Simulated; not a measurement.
# N2Ti2I2, a composed functional: a self-consistent calculation at fixed positions

Program: an electronic-structure code (development build), plane waves with its own PAW datasets. The cell is a slab in vacuum. It was generated, and needn't be a real material.

## Input

Lengths are in Å, energies in eV and positions fractional. Keys for the starting density, mixing and convergence are left out.

```yaml
crystal:
  lattice:
    - [9.25282, 0.0, 0.0]
    - [0.048846, -3.603678, 0.0]
    - [0.0, 0.0, 19.43103618]
  atoms:
    - { symbol: "N", position: [0.966302, 0.033067, 0.44570397] }
    - { symbol: "N", position: [0.022513, 0.540813, 0.5625555] }
    - { symbol: Ti, position: [0.093424, 0.509546, 0.45044003] }
    - { symbol: Ti, position: [0.908564, 0.035038, 0.55028718] }
    - { symbol: I, position: [0.322661, 0.961726, 0.43744451] }
    - { symbol: I, position: [0.686633, 0.458525, 0.55504805] }
kpoints:
  mp_grid: { grid: [2, 5, 1], shift: [0.0, 0.5, 0.0] }
magnetization:
  spin_polarized: false
scf:
  occupations: { method: fermi_dirac }
  lower_state_search: "off"
hamiltonian:
  pseudopotentials: { kind: paw }
  xc: { exchange: { b88: 0.76, rpw86: 0.24 }, correlation: lda }
efield:
  axis: 3
  dipole_correction: true
basis:
  ecutwfc: 420
```

## Result

- Free energy: -21059.2736 eV per cell, -3509.8789 eV per atom (its zero depends on the PAW datasets)
- Energy extrapolated to zero smearing: -21059.2730 eV per cell
- Valence electrons: 68
- k-points at the start of the run: 6
- Spin: not polarised

Electrons near each atom are the smooth valence density's integral over a sphere (radii in Å: N 1.02, Ti 1.40, I 1.40). The spheres may overlap, only waves up to 11 Å⁻¹ are summed, and the values aren't ionic charges.

| Atom | Electrons |
|---|---|
| N 1 | 4.69 |
| N 2 | 4.67 |
| Ti 3 | 10.76 |
| Ti 4 | 11.01 |
| I 5 | 15.17 |
| I 6 | 15.21 |

Long-wave Fourier components of the smooth valence density, as the integral over the cell of the density times exp(-iG·r), in electrons:

| h k l | d, Å | Re | Im |
|---|---|---|---|
| 0 0 1 | 19.431 | -63.0 | -0.43 |
| 0 0 2 | 9.716 | 49.1 | 0.64 |
| 1 0 0 | 9.252 | 14.9 | 0.62 |
| 1 0 1 | 8.353 | -27.5 | 0.09 |
| 1 0 -1 | 8.353 | -0.85 | -1.74 |
| 1 0 2 | 6.700 | 35.9 | -0.14 |
| 1 0 -2 | 6.700 | -12.0 | 2.83 |
| 0 0 3 | 6.477 | -29.8 | -0.51 |
| 1 0 3 | 5.306 | -38.7 | -0.41 |
| 1 0 -3 | 5.306 | 21.4 | -3.46 |
| 0 0 4 | 4.858 | 9.35 | 0.07 |
| 2 0 0 | 4.626 | -2.09 | 1.52 |
| 2 0 1 | 4.500 | 4.97 | -0.91 |
| 2 0 -1 | 4.500 | -1.49 | -1.58 |

This state isn't known to be the ground state.
